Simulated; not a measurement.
# AuIn, PBE: a self-consistent calculation at fixed positions

Program: an electronic-structure code (development build), plane waves with its own PAW datasets. The cell is a known structure type with other elements put in, at an estimated volume. It was generated, and needn't be a real material.

## Input

Lengths are in Å, energies in eV and positions fractional. Keys for the starting density, mixing and convergence are left out.

```yaml
crystal:
  lattice:
    - [3.515774, 0.0, 0.0]
    - [0.0, 3.515774, 0.0]
    - [0.0, 0.0, 3.515774]
  atoms:
    - { symbol: Au, position: [0.0, 0.0, 0.0] }
    - { symbol: In, position: [0.5, 0.5, 0.5] }
kpoints:
  mp_grid: { grid: [5, 5, 5], shift: [0.0, 0.0, 0.0] }
magnetization:
  spin_polarized: false
scf:
  occupations: { method: fermi_dirac, width: 0.116 }
  lower_state_search: "off"
hamiltonian:
  pseudopotentials: { kind: paw }
  xc: pbe
basis:
  ecutwfc: 420
```

## Result

- Free energy: -18747.3714 eV per cell, -9373.6857 eV per atom (its zero depends on the PAW datasets)
- Energy extrapolated to zero smearing: -18747.3417 eV per cell
- Valence electrons: 32
- k-points at the start of the run: 10
- Spin: not polarised

Electrons near each atom are the smooth valence density's integral over a sphere (radii in Å: Au 1.40, In 1.40). The spheres may overlap, only waves up to 11 Å⁻¹ are summed, and the values aren't ionic charges.

| Atom | Electrons |
|---|---|
| Au 1 | 17.75 |
| In 2 | 11.35 |

Long-wave Fourier components of the smooth valence density, as the integral over the cell of the density times exp(-iG·r), in electrons:

| h k l | d, Å | Re | Im |
|---|---|---|---|
| 0 0 1 | 3.516 | 4.73 | 0.00 |
| 0 1 0 | 3.516 | 4.73 | 0.00 |
| 1 0 0 | 3.516 | 4.73 | 0.00 |
| 0 1 1 | 2.486 | 15.9 | 0.00 |
| 0 1 -1 | 2.486 | 15.9 | 0.00 |
| 1 0 1 | 2.486 | 15.9 | 0.00 |
| 1 0 -1 | 2.486 | 15.9 | 0.00 |
| 1 1 0 | 2.486 | 15.9 | 0.00 |
| 1 -1 0 | 2.486 | 15.9 | 0.00 |
| 1 1 1 | 2.030 | 2.35 | 0.00 |
| 1 1 -1 | 2.030 | 2.35 | 0.00 |
| 1 -1 1 | 2.030 | 2.35 | 0.00 |
| 1 -1 -1 | 2.030 | 2.35 | 0.00 |
| 0 0 2 | 1.758 | 9.42 | 0.00 |

This state isn't known to be the ground state.
